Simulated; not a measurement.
# Ru4Br2, r2SCAN with spin-orbit coupling: a self-consistent calculation at fixed positions

Program: an electronic-structure code (development build), plane waves with its own PAW datasets. The cell is a known structure type with other elements put in, then strained and with its atoms displaced. It was generated, and needn't be a real material.

## Input

Lengths are in Å, energies in eV and positions fractional. Keys for the starting density, mixing and convergence are left out.

```yaml
crystal:
  lattice:
    - [0.121137, 3.820916, 3.739695]
    - [3.983603, -0.019226, 3.880058]
    - [3.793459, 3.771135, 0.170918]
  atoms:
    - { symbol: Ru, position: [0.659947, 0.608769, 0.595178] }
    - { symbol: Ru, position: [0.134923, 0.609274, 0.631055] }
    - { symbol: Ru, position: [0.618482, 0.609568, 0.133951] }
    - { symbol: Ru, position: [0.610869, 0.097141, 0.660826] }
    - { symbol: Br, position: [0.964696, 0.04241, 0.996611] }
    - { symbol: Br, position: [0.283914, 0.215552, 0.249606] }
kpoints:
  mp_grid: { grid: [4, 4, 4], shift: [0.0, 0.0, 0.0] }
magnetization:
  noncollinear: true
  spin_orbit: true
scf:
  occupations: { method: fermi_dirac }
hamiltonian:
  pseudopotentials: { kind: paw_fr }
  xc: r2scan
basis:
  ecutwfc: 500
```

## Result

- Free energy: -29107.5793 eV per cell, -4851.2632 eV per atom (its zero depends on the PAW datasets)
- Energy extrapolated to zero smearing: -29107.3925 eV per cell
- Valence electrons: 78
- k-points at the start of the run: 36
- Spin: spinor wavefunctions, with every site's spin moment under 0.01 μB

Electrons near each atom are the smooth valence density's integral over a sphere (radii in Å: Ru 1.40, Br 1.40). The spheres may overlap, only waves up to 11 Å⁻¹ are summed, and the values aren't ionic charges.

| Atom | Electrons |
|---|---|
| Ru 1 | 14.99 |
| Ru 2 | 15.07 |
| Ru 3 | 15.13 |
| Ru 4 | 14.98 |
| Br 5 | 6.05 |
| Br 6 | 6.05 |

Long-wave Fourier components of the smooth valence density, as its integral over the cell times exp(-iG·r), in electrons:

| h k l | d, Å | Re | Im |
|---|---|---|---|
| 0 1 0 | 4.503 | -13.4 | 11.0 |
| 1 1 1 | 4.475 | -12.7 | -13.6 |
| 1 0 0 | 4.285 | -13.5 | 13.9 |
| 0 0 1 | 4.210 | -12.3 | 12.7 |
| 0 1 1 | 3.818 | 4.09 | -1.32 |
| 1 0 1 | 3.805 | -0.65 | 1.79 |
| 1 1 0 | 3.715 | -3.17 | -0.40 |
| 1 2 1 | 2.779 | 4.89 | -1.15 |
| 1 -1 0 | 2.720 | 3.89 | -0.95 |
| 2 1 1 | 2.671 | 4.35 | 3.93 |
| 1 1 2 | 2.670 | 4.62 | -4.29 |
| 0 1 -1 | 2.646 | 4.97 | -4.35 |
| 1 0 -1 | 2.559 | 2.95 | -1.31 |
| 0 2 1 | 2.361 | 7.87 | 13.5 |

A later search on this cell and these settings reached a state 133 meV per atom lower, so the state above isn't the ground state.
